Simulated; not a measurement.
# Ca2H2I2, a composed functional: a self-consistent calculation at fixed positions

Program: an electronic-structure code (development build), plane waves with its own PAW datasets. The cell is strained, with displaced atoms. It was generated, and needn't be a real material.

## Input

Lengths are in Å, energies in eV and positions fractional. Keys for the starting density, mixing and convergence are left out.

```yaml
crystal:
  lattice:
    - [4.02471, -0.004528, -0.004875]
    - [-0.004528, 3.995249, -0.007216]
    - [-0.010706, -0.015848, 8.830966]
  atoms:
    - { symbol: Ca, position: [0.005981, 0.500784, 0.15793] }
    - { symbol: Ca, position: [0.473956, 0.95268, 0.830835] }
    - { symbol: H, position: [0.044466, 0.990091, 0.999092] }
    - { symbol: H, position: [0.533075, 0.552075, 0.997469] }
    - { symbol: I, position: [0.943095, 0.516226, 0.679149] }
    - { symbol: I, position: [0.535459, 0.960552, 0.328436] }
kpoints:
  mp_grid: { grid: [3, 3, 1], shift: [0, 0, 0] }
magnetization:
  spin_polarized: false
scf:
  occupations: { method: cold, width: 0.0214 }
hamiltonian:
  pseudopotentials: { kind: paw }
  xc:
    exchange: pbe
    correlation: pbe
    exx: { coeff: 0.446, omega: 0.275 }
basis:
  ecutwfc: 420
```

## Result

The hybrid ran on the mesh above. Its free energy and density were then corrected to a 5×5×2 mesh, by adding the change that a PBE run showed between the two meshes.

- Free energy: -18717.7697 eV per cell, -3119.6283 eV per atom (its zero depends on the PAW datasets)
- Valence electrons: 56
- k-points at the start of the run: 5
- Spin: not polarised

Electrons near each atom are the smooth valence density's integral over a sphere (radii in Å: Ca 1.40, H 0.66, I 1.40). The spheres may overlap, only waves up to 11 Å⁻¹ are summed, and the values aren't ionic charges.

| Atom | Electrons |
|---|---|
| Ca 1 | 8.32 |
| Ca 2 | 8.39 |
| H 3 | 0.64 |
| H 4 | 0.65 |
| I 5 | 15.23 |
| I 6 | 15.20 |

Long-wave Fourier components of the smooth valence density, as its integral over the cell times exp(-iG·r), in electrons:

| h k l | d, Å | Re | Im |
|---|---|---|---|
| 0 0 1 | 8.831 | -2.95 | 0.68 |
| 0 0 2 | 4.415 | -20.2 | 0.33 |
| 1 0 0 | 4.025 | -0.43 | 5.74 |
| 0 1 0 | 3.995 | -0.56 | 6.78 |
| 1 0 -1 | 3.666 | 1.82 | -13.0 |
| 1 0 1 | 3.659 | 0.36 | 5.54 |
| 0 1 -1 | 3.645 | -0.67 | 9.41 |
| 0 1 1 | 3.635 | -0.99 | -10.6 |
| 1 0 -2 | 2.978 | -1.33 | 22.3 |
| 1 0 2 | 2.971 | 1.59 | -28.2 |
| 0 1 -2 | 2.968 | 3.00 | -28.0 |
| 0 1 2 | 2.957 | -2.23 | 22.7 |
| 0 0 3 | 2.944 | 10.2 | -2.53 |
| 1 -1 0 | 2.839 | -26.2 | 0.80 |

This state isn't known to be the ground state.
